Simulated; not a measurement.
# NiO, r2SCAN +U: a self-consistent calculation at fixed positions

Program: an electronic-structure code (development build), plane waves with its own PAW datasets. The cell is a known structure type with other elements put in, at an estimated volume. It was generated, and needn't be a real material.

## Input

Lengths are in Å, energies in eV and positions fractional. Keys for the starting density, mixing and convergence are left out.

```yaml
crystal:
  lattice:
    - [0.0, 2.11234663, 2.11234663]
    - [2.11234663, 0.0, 2.11234663]
    - [2.11234663, 2.11234663, 0.0]
  atoms:
    - { symbol: Ni, position: [0.0, 0.0, 0.0], spin: 2.0 }
    - { symbol: O, position: [0.5, 0.5, 0.5] }
kpoints:
  mp_grid: { grid: [7, 7, 7], shift: [0.0, 0.0, 0.0] }
magnetization:
  spin_polarized: true
scf:
  occupations: { method: fermi_dirac, width: 0.0189 }
hamiltonian:
  pseudopotentials: { kind: paw }
  xc: r2scan
  hubbard:
    projectors: all-electron-ortho-atomic
    sites: [{ species: Ni, l: d, u_eff: 1.76 }]
basis:
  ecutwfc: 500
```

## Result

- Free energy: -6413.1868 eV per cell, -3206.5934 eV per atom (its zero depends on the PAW datasets)
- Energy extrapolated to zero smearing: -6413.1868 eV per cell
- Valence electrons: 24
- k-points at the start of the run: 20
- Spin: collinear
- Total spin moment of the cell: about 2.0 μB

Electrons near each atom are the smooth valence density's integral over a sphere (radii in Å: Ni 1.38, O 0.95). The spheres may overlap, only waves up to 11 Å⁻¹ are summed, and the values aren't ionic charges. The spin moments are the program's own, from other spheres that don't overlap.

| Atom | Electrons | Spin moment, μB |
|---|---|---|
| Ni 1 | 17.44 | 1.71 |
| O 2 | 5.74 | 0.24 |

Eigenvalues of the Hubbard occupation matrices (spin up; spin down):

- Ni 1 3d: 1.00 1.00 1.00 1.00 1.00; 0.14 0.14 1.00 1.00 1.00

Long-wave Fourier components of the smooth valence density, as its integral over the cell times exp(-iG·r), in electrons:

| h k l | d, Å | Re | Im |
|---|---|---|---|
| 0 0 1 | 2.439 | 8.24 | 0.00 |
| 0 1 0 | 2.439 | 8.24 | 0.00 |
| 1 0 0 | 2.439 | 8.24 | 0.00 |
| 1 1 1 | 2.439 | 8.24 | 0.00 |
| 0 1 1 | 2.112 | 14.2 | 0.00 |
| 1 0 1 | 2.112 | 14.2 | 0.00 |
| 1 1 0 | 2.112 | 14.2 | 0.00 |
| 0 1 -1 | 1.494 | 9.63 | 0.00 |
| 1 0 -1 | 1.494 | 9.63 | 0.00 |
| 1 1 2 | 1.494 | 9.63 | 0.00 |
| 1 2 1 | 1.494 | 9.63 | 0.00 |
| 1 -1 0 | 1.494 | 9.63 | 0.00 |
| 2 1 1 | 1.494 | 9.63 | 0.00 |
| 0 1 2 | 1.274 | 5.11 | 0.00 |

This state isn't known to be the ground state.
